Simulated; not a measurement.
# Pt2B2Nd, PBE: a self-consistent calculation at fixed positions

Program: an electronic-structure code (development build), plane waves with its own PAW datasets. The cell is a known structure type with other elements put in, then strained and with its atoms displaced. It was generated, and needn't be a real material.

## Input

Lengths are in Å, energies in eV and positions fractional. Keys for the starting density, mixing and convergence are left out.

```yaml
crystal:
  lattice:
    - [0.023977, 3.906993, -0.007305]
    - [3.845989, 0.023977, 0.045316]
    - [1.88263, 1.973924, -4.508977]
  atoms:
    - { symbol: Pt, position: [0.747383, 0.275901, 0.465973] }
    - { symbol: Pt, position: [0.21026, 0.818121, 0.49153] }
    - { symbol: B, position: [0.326734, 0.370605, 0.294787] }
    - { symbol: B, position: [0.681026, 0.621005, 0.729959] }
    - { symbol: Nd, position: [0.001514, 0.959666, 0.99872] }
kpoints:
  mp_grid: { grid: [5, 5, 4], shift: [0.5, 0.5, 0.5] }
magnetization:
  spin_polarized: false
scf:
  occupations: { method: fermi_dirac }
  lower_state_search: "off"
hamiltonian:
  pseudopotentials: { kind: paw }
  xc: pbe
basis:
  ecutwfc: 420
```

## Result

- Free energy: -32687.7919 eV per cell, -6537.5584 eV per atom (its zero depends on the PAW datasets)
- Energy extrapolated to zero smearing: -32687.5335 eV per cell
- Valence electrons: 56
- k-points at the start of the run: 50
- Spin: not polarised

Electrons near each atom are the smooth valence density's integral over a sphere (radii in Å: Pt 1.40, B 1.15, Nd 1.40). The spheres may overlap, only waves up to 11 Å⁻¹ are summed, and the values aren't ionic charges.

| Atom | Electrons |
|---|---|
| Pt 1 | 17.61 |
| Pt 2 | 17.73 |
| B 3 | 3.26 |
| B 4 | 2.97 |
| Nd 5 | 11.77 |

Long-wave Fourier components of the smooth valence density, as its integral over the cell times exp(-iG·r), in electrons:

| h k l | d, Å | Re | Im |
|---|---|---|---|
| 0 0 1 | 4.527 | -19.1 | -3.64 |
| 1 0 1 | 3.592 | 4.41 | 0.03 |
| 1 0 0 | 3.582 | 9.39 | 0.36 |
| 0 1 0 | 3.569 | 8.43 | 0.99 |
| 0 1 1 | 3.510 | 0.54 | 3.02 |
| 1 1 1 | 2.758 | -11.9 | 1.85 |
| 1 -1 0 | 2.724 | -9.64 | -9.61 |
| 0 1 -1 | 2.401 | 5.12 | 1.63 |
| 1 0 2 | 2.393 | 5.16 | -0.49 |
| 1 0 -1 | 2.384 | 2.86 | 0.03 |
| 1 1 0 | 2.370 | 20.2 | -1.58 |
| 1 -1 1 | 2.354 | 18.2 | 7.53 |
| 0 1 2 | 2.348 | 10.5 | 0.84 |
| 1 1 2 | 2.341 | 20.1 | 2.78 |

This state isn't known to be the ground state.
